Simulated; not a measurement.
# PtI4, a composed functional: a self-consistent calculation at fixed positions

Program: an electronic-structure code (development build), plane waves with its own PAW datasets. The cell is a known structure type with other elements put in, at an estimated volume, with no exact symmetry. It was generated, and needn't be a real material.

## Input

Lengths are in Å, energies in eV and positions fractional. Keys for the starting density, mixing and convergence are left out.

```yaml
crystal:
  lattice:
    - [5.94345277, 0.04794184, 0.33279345]
    - [0.04794184, 5.98537401, 0.11670775]
    - [0.33279345, 0.11670775, 6.0954316]
  atoms:
    - { symbol: Pt, position: [0.002053, 0.004081, 0.995682] }
    - { symbol: I, position: [0.244943, 0.237863, 0.272423] }
    - { symbol: I, position: [0.761007, 0.719209, 0.253726] }
    - { symbol: I, position: [0.2668, 0.763901, 0.724771] }
    - { symbol: I, position: [0.765117, 0.239713, 0.755725] }
kpoints:
  mp_grid: { grid: [3, 3, 3], shift: [0.0, 0.5, 0.5] }
magnetization:
  spin_polarized: false
scf:
  occupations: { method: fermi_dirac, width: 0.0523 }
  lower_state_search: "off"
hamiltonian:
  pseudopotentials: { kind: paw }
  xc: { exchange: { rpw86: 0.29, b88: 0.71 }, correlation: lda }
basis:
  ecutwfc: 420
```

## Result

- Free energy: -43083.7396 eV per cell, -8616.7479 eV per atom (its zero depends on the PAW datasets)
- Energy extrapolated to zero smearing: -43083.7008 eV per cell
- Valence electrons: 86
- k-points at the start of the run: 14
- Spin: not polarised

Electrons near each atom are the smooth valence density's integral over a sphere (radii in Å: Pt 1.40, I 1.40). The spheres may overlap, only waves up to 11 Å⁻¹ are summed, and the values aren't ionic charges.

| Atom | Electrons |
|---|---|
| Pt 1 | 16.89 |
| I 2 | 15.00 |
| I 3 | 15.03 |
| I 4 | 15.03 |
| I 5 | 15.06 |

Long-wave Fourier components of the smooth valence density, as its integral over the cell times exp(-iG·r), in electrons:

| h k l | d, Å | Re | Im |
|---|---|---|---|
| 0 0 1 | 6.064 | 11.5 | 0.35 |
| 0 1 0 | 5.982 | 16.1 | -0.65 |
| 1 0 0 | 5.916 | 16.9 | -0.24 |
| 1 0 1 | 4.488 | 14.0 | 2.85 |
| 0 1 1 | 4.340 | 13.6 | 2.49 |
| 1 1 0 | 4.234 | 13.4 | -6.29 |
| 0 1 -1 | 4.181 | 13.2 | -5.09 |
| 1 -1 0 | 4.179 | 13.2 | -1.40 |
| 1 0 -1 | 4.020 | 13.4 | 4.66 |
| 1 1 1 | 3.656 | 13.0 | 46.6 |
| 1 -1 1 | 3.527 | 6.38 | -44.2 |
| 1 -1 -1 | 3.361 | 16.8 | 43.4 |
| 1 1 -1 | 3.312 | 12.4 | -43.4 |
| 0 0 2 | 3.032 | -28.9 | 1.49 |

This state isn't known to be the ground state.
